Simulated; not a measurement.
# O2Sb4Ba4Mn4, PBE: a self-consistent calculation at fixed positions

Program: an electronic-structure code (development build), plane waves with its own PAW datasets. The cell is a slab in vacuum. It was generated, and needn't be a real material.

## Input

Lengths are in Å, energies in eV and positions fractional. Keys for the starting density, mixing and convergence are left out.

```yaml
crystal:
  lattice:
    - [20.739569, 0.0, 0.0]
    - [-0.06959, 4.815535, 0.0]
    - [0.0, 0.0, 12.710965]
  atoms:
    - { symbol: O, position: [0.749122, 0.24632, 0.054615] }
    - { symbol: O, position: [0.254587, 0.275795, 0.281628] }
    - { symbol: Sb, position: [0.38113, 0.258312, 0.063133] }
    - { symbol: Sb, position: [0.88492, 0.247566, 0.278745] }
    - { symbol: Sb, position: [0.11411, 0.246382, 0.046641] }
    - { symbol: Sb, position: [0.605074, 0.243338, 0.27174] }
    - { symbol: Ba, position: [0.246095, 0.748188, 0.161487] }
    - { symbol: Ba, position: [0.747311, 0.758836, 0.167263] }
    - { symbol: Ba, position: [0.000375, 0.750435, 0.163598] }
    - { symbol: Ba, position: [0.505082, 0.736469, 0.157176] }
    - { symbol: Mn, position: [0.654043, 0.227382, 0.06389] }
    - { symbol: Mn, position: [0.151004, 0.263997, 0.283849] }
    - { symbol: Mn, position: [0.852358, 0.267175, 0.052688] }
    - { symbol: Mn, position: [0.346397, 0.237844, 0.287005] }
kpoints:
  mp_grid: { grid: [1, 4, 1], shift: [0.5, 0.0, 0.0] }
magnetization:
  spin_polarized: false
scf:
  occupations: { method: fermi_dirac }
  lower_state_search: "off"
hamiltonian:
  pseudopotentials: { kind: paw }
  xc: pbe
basis:
  ecutwfc: 420
```

## Result

- Free energy: -66453.2232 eV per cell, -4746.6588 eV per atom (its zero depends on the PAW datasets)
- Energy extrapolated to zero smearing: -66452.4715 eV per cell
- Valence electrons: 172
- k-points at the start of the run: 3
- Spin: not polarised

Electrons near each atom are the smooth valence density's integral over a sphere (radii in Å: O 0.95, Sb 1.40, Ba 1.40, Mn 1.40). The spheres may overlap, only waves up to 11 Å⁻¹ are summed, and the values aren't ionic charges.

| Atom | Electrons |
|---|---|
| O 1 | 5.52 |
| O 2 | 5.53 |
| Sb 3 | 12.96 |
| Sb 4 | 12.95 |
| Sb 5 | 12.94 |
| Sb 6 | 13.01 |
| Ba 7 | 7.32 |
| Ba 8 | 7.32 |
| Ba 9 | 7.30 |
| Ba 10 | 7.31 |
| Mn 11 | 14.12 |
| Mn 12 | 13.89 |
| Mn 13 | 13.90 |
| Mn 14 | 14.13 |

Long-wave Fourier components of the smooth valence density, as its integral over the cell times exp(-iG·r), in electrons:

| h k l | d, Å | Re | Im |
|---|---|---|---|
| 1 0 0 | 20.737 | 0.27 | -0.78 |
| 0 0 1 | 12.711 | 67.3 | -117 |
| 1 0 1 | 10.837 | -5.67 | 14.4 |
| 1 0 -1 | 10.837 | 7.22 | 11.1 |
| 2 0 0 | 10.369 | -22.5 | -0.46 |
| 2 0 1 | 8.035 | -8.42 | 13.0 |
| 2 0 -1 | 8.035 | -8.18 | -15.8 |
| 3 0 0 | 6.912 | -0.07 | 3.07 |
| 0 0 2 | 6.356 | -23.8 | -43.5 |
| 1 0 2 | 6.077 | 16.3 | 18.8 |
| 1 0 -2 | 6.077 | -11.1 | 13.7 |
| 3 0 1 | 6.073 | 16.0 | -21.1 |
| 3 0 -1 | 6.073 | -14.5 | -19.8 |
| 2 0 2 | 5.419 | -0.73 | 3.00 |

This state isn't known to be the ground state.
